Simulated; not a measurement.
# Hf2O4, PBE: a self-consistent calculation at fixed positions

Program: an electronic-structure code (development build), plane waves with its own PAW datasets. The cell is a known structure type with other elements put in, at an estimated volume. It was generated, and needn't be a real material.

## Input

Lengths are in Å, energies in eV and positions fractional. Keys for the starting density, mixing and convergence are left out.

```yaml
crystal:
  lattice:
    - [0.0, 3.201438, 3.201438]
    - [3.201438, 0.0, 3.201438]
    - [3.201438, 3.201438, 0.0]
  atoms:
    - { symbol: Hf, position: [0.0, 0.0, 0.0] }
    - { symbol: Hf, position: [0.25, 0.25, 0.25] }
    - { symbol: O, position: [0.625, 0.625, 0.625] }
    - { symbol: O, position: [0.125, 0.625, 0.625] }
    - { symbol: O, position: [0.625, 0.625, 0.125] }
    - { symbol: O, position: [0.625, 0.125, 0.625] }
kpoints:
  mp_grid: { grid: [5, 5, 5], shift: [0.0, 0.0, 0.0] }
magnetization:
  spin_polarized: false
scf:
  occupations: { method: fermi_dirac }
  lower_state_search: "off"
hamiltonian:
  pseudopotentials: { kind: paw }
  xc: pbe
basis:
  ecutwfc: 420
```

## Result

- Free energy: -33701.5682 eV per cell, -5616.9280 eV per atom (its zero depends on the PAW datasets)
- Energy extrapolated to zero smearing: -33701.4410 eV per cell
- Valence electrons: 76
- k-points at the start of the run: 10
- Spin: not polarised

Electrons near each atom are the smooth valence density's integral over a sphere (radii in Å: Hf 1.40, O 0.95). The spheres may overlap, only waves up to 11 Å⁻¹ are summed, and the values aren't ionic charges.

| Atom | Electrons |
|---|---|
| Hf 1 | 23.99 |
| Hf 2 | 23.99 |
| O 3 | 5.42 |
| O 4 | 5.42 |
| O 5 | 5.42 |
| O 6 | 5.42 |

Long-wave Fourier components of the smooth valence density, as its integral over the cell times exp(-iG·r), in electrons:

| h k l | d, Å | Re | Im |
|---|---|---|---|
| 0 0 1 | 3.697 | 12.6 | -12.6 |
| 0 1 0 | 3.697 | 12.6 | -12.6 |
| 1 0 0 | 3.697 | 12.6 | -12.6 |
| 1 1 1 | 3.697 | 12.6 | 12.6 |
| 1 2 1 | 2.264 | 27.7 | 0.00 |
| 2 1 1 | 2.264 | 27.7 | 0.00 |
| 0 1 -1 | 2.264 | 27.7 | 0.00 |
| 1 0 -1 | 2.264 | 27.7 | 0.00 |
| 1 1 2 | 2.264 | 27.7 | 0.00 |
| 1 -1 0 | 2.264 | 27.7 | 0.00 |
| 0 1 2 | 1.931 | 15.6 | 15.6 |
| 0 2 1 | 1.931 | 15.6 | 15.6 |
| 1 0 2 | 1.931 | 15.6 | 15.6 |
| 1 1 -1 | 1.931 | 15.6 | -15.6 |

This state isn't known to be the ground state.
